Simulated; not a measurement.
# CoS4Mo2, PBEsol: a self-consistent calculation at fixed positions

Program: an electronic-structure code (development build), plane waves with its own PAW datasets. The cell matches entry 2106827 of the Crystallography Open Database, at 0.991 times its volume per atom.

## Input

Lengths are in Å, energies in eV and positions fractional. Keys for the starting density, mixing and convergence are left out.

```yaml
crystal:
  lattice:
    - [6.52470216, 1.63329379, 0.0]
    - [6.52470216, -1.63329379, 0.0]
    - [2.84176173, 0.0, -5.14571775]
  atoms:
    - { symbol: Co, position: [0.0, 0.0, 0.0] }
    - { symbol: S, position: [0.3622, 0.3622, 0.2984] }
    - { symbol: S, position: [0.6378, 0.6378, 0.7016] }
    - { symbol: S, position: [0.1045, 0.1045, 0.2321] }
    - { symbol: S, position: [0.8955, 0.8955, 0.7679] }
    - { symbol: Mo, position: [0.2569, 0.2569, 0.7957] }
    - { symbol: Mo, position: [0.7431, 0.7431, 0.2043] }
kpoints:
  mp_grid: { grid: [6, 6, 4], shift: [0.5, 0.5, 0.0] }
magnetization:
  spin_polarized: false
scf:
  occupations: { method: gaussian, width: 0.0201 }
  lower_state_search: "off"
hamiltonian:
  pseudopotentials: { kind: paw }
  xc: pbesol
total_charge: -2
basis:
  ecutwfc: 420
```

## Result

- Free energy: -18405.0624 eV per cell, -2629.2946 eV per atom (its zero depends on the PAW datasets)
- Energy extrapolated to zero smearing: -18405.0620 eV per cell
- Valence electrons: 71
- k-points at the start of the run: 45
- Spin: not polarised

Electrons near each atom are the smooth valence density's integral over a sphere (radii in Å: Co 1.39, S 1.32, Mo 1.40). The spheres may overlap, only waves up to 11 Å⁻¹ are summed, and the values aren't ionic charges.

| Atom | Electrons |
|---|---|
| Co 1 | 17.02 |
| S 2 | 5.67 |
| S 3 | 5.67 |
| S 4 | 5.79 |
| S 5 | 5.79 |
| Mo 6 | 13.20 |
| Mo 7 | 13.20 |

Long-wave Fourier components of the smooth valence density, as its integral over the cell times exp(-iG·r), in electrons:

| h k l | d, Å | Re | Im |
|---|---|---|---|
| 1 1 0 | 5.712 | -6.87 | 0.00 |
| 1 1 1 | 5.306 | 7.50 | 0.00 |
| 0 0 1 | 5.146 | 19.9 | 0.00 |
| 2 2 1 | 3.252 | 17.1 | 0.00 |
| 1 1 -1 | 3.142 | 10.2 | 0.00 |
| 0 1 0 | 3.141 | 13.0 | 0.00 |
| 1 0 0 | 3.141 | 13.0 | 0.00 |
| 1 1 2 | 2.937 | 19.9 | 0.00 |
| 2 2 0 | 2.856 | 18.2 | 0.00 |
| 0 1 1 | 2.855 | 21.2 | 0.00 |
| 1 0 1 | 2.855 | 21.2 | 0.00 |
| 2 2 2 | 2.653 | 9.08 | 0.00 |
| 0 0 2 | 2.573 | -6.14 | 0.00 |
| 1 2 1 | 2.572 | -6.79 | 0.00 |

This state isn't known to be the ground state.
